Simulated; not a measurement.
# Co2Ta2N2, PBE +U with spin-orbit coupling: a self-consistent calculation at fixed positions

Program: an electronic-structure code (development build), plane waves with its own PAW datasets. The cell is a known structure type with other elements put in, at an estimated volume. It was generated, and needn't be a real material.

## Input

Lengths are in Å, energies in eV and positions fractional. Keys for the starting density, mixing and convergence are left out.

```yaml
crystal:
  lattice:
    - [2.92528, 0.0, 0.0]
    - [0.0, 2.92528, 0.0]
    - [0.0, 0.0, 7.405773]
  atoms:
    - { symbol: Co, position: [0.0, 0.5, 0.9], spin: 3, spin_axis: [0.0, 0.0, 1.0] }
    - { symbol: Co, position: [0.5, 0.0, 0.1], spin: -3, spin_axis: [0.0, 0.0, 1.0] }
    - { symbol: Ta, position: [0.0, 0.5, 0.335] }
    - { symbol: Ta, position: [0.5, 0.0, 0.665] }
    - { symbol: "N", position: [0.0, 0.5, 0.617] }
    - { symbol: "N", position: [0.5, 0.0, 0.383] }
kpoints:
  mp_grid: { grid: [6, 6, 3], shift: [0.5, 0.5, 0.0] }
magnetization:
  noncollinear: true
  spin_orbit: true
scf:
  occupations: { method: fermi_dirac }
hamiltonian:
  pseudopotentials: { kind: paw_fr }
  xc: pbe
  hubbard:
    projectors: all-electron-ortho-atomic
    sites: [{ species: Co, l: d, u_eff: 2.59 }]
basis:
  ecutwfc: 420
```

## Result

- Free energy: -30930.5023 eV per cell, -5155.0837 eV per atom (its zero depends on the PAW datasets)
- Energy extrapolated to zero smearing: -30930.4732 eV per cell
- Valence electrons: 70
- k-points at the start of the run: 108 (the crystal's symmetry wasn't imposed)
- Spin: spinor wavefunctions
- Total spin moment of the cell: about (2.2, 2.2, 0.0) μB

Electrons near each atom are the smooth valence density's integral over a sphere (radii in Å: Co 1.39, Ta 1.40, N 1.02). The spheres may overlap, only waves up to 11 Å⁻¹ are summed, and the values aren't ionic charges. The spin moments are the program's own, under a smooth weight round each atom that overlaps its neighbours', so an atom can show some of a neighbour's spin and they needn't add up to the total.

| Atom | Electrons | Spin moment (x, y, z), μB |
|---|---|---|
| Co 1 | 16.91 | 1.10, 1.10, 0.00 |
| Co 2 | 16.91 | 1.10, 1.10, 0.00 |
| Ta 3 | 11.98 | -0.01, -0.01, 0.00 |
| Ta 4 | 11.98 | -0.01, -0.01, 0.00 |
| N 5 | 5.31 | 0.02, 0.02, 0.00 |
| N 6 | 5.31 | 0.02, 0.02, 0.00 |

Eigenvalues of the Hubbard occupation matrices (spin and orbital together):

- Co 1 3d: 0.24 0.28 0.84 0.84 0.87 0.91 0.91 0.94 0.97 0.98
- Co 2 3d: 0.24 0.28 0.84 0.84 0.87 0.91 0.91 0.94 0.97 0.98

Long-wave Fourier components of the smooth valence density, as its integral over the cell times exp(-iG·r), in electrons:

| h k l | d, Å | Re | Im |
|---|---|---|---|
| 0 0 1 | 7.406 | 7.51 | 0.00 |
| 0 0 2 | 3.703 | 1.50 | 0.00 |
| 0 1 1 | 2.721 | 0.00 | -8.20 |
| 0 1 -1 | 2.721 | 0.00 | 8.20 |
| 1 0 1 | 2.721 | 0.00 | 8.20 |
| 1 0 -1 | 2.721 | 0.00 | -8.20 |
| 0 0 3 | 2.469 | 6.49 | 0.00 |
| 0 1 2 | 2.295 | 0.00 | -23.0 |
| 0 1 -2 | 2.295 | 0.00 | 23.0 |
| 1 0 2 | 2.295 | 0.00 | 23.0 |
| 1 0 -2 | 2.295 | 0.00 | -23.0 |
| 1 1 0 | 2.068 | -31.4 | 0.00 |
| 1 -1 0 | 2.068 | -31.4 | 0.00 |
| 1 1 1 | 1.992 | -8.73 | 0.00 |

This state isn't known to be the ground state.
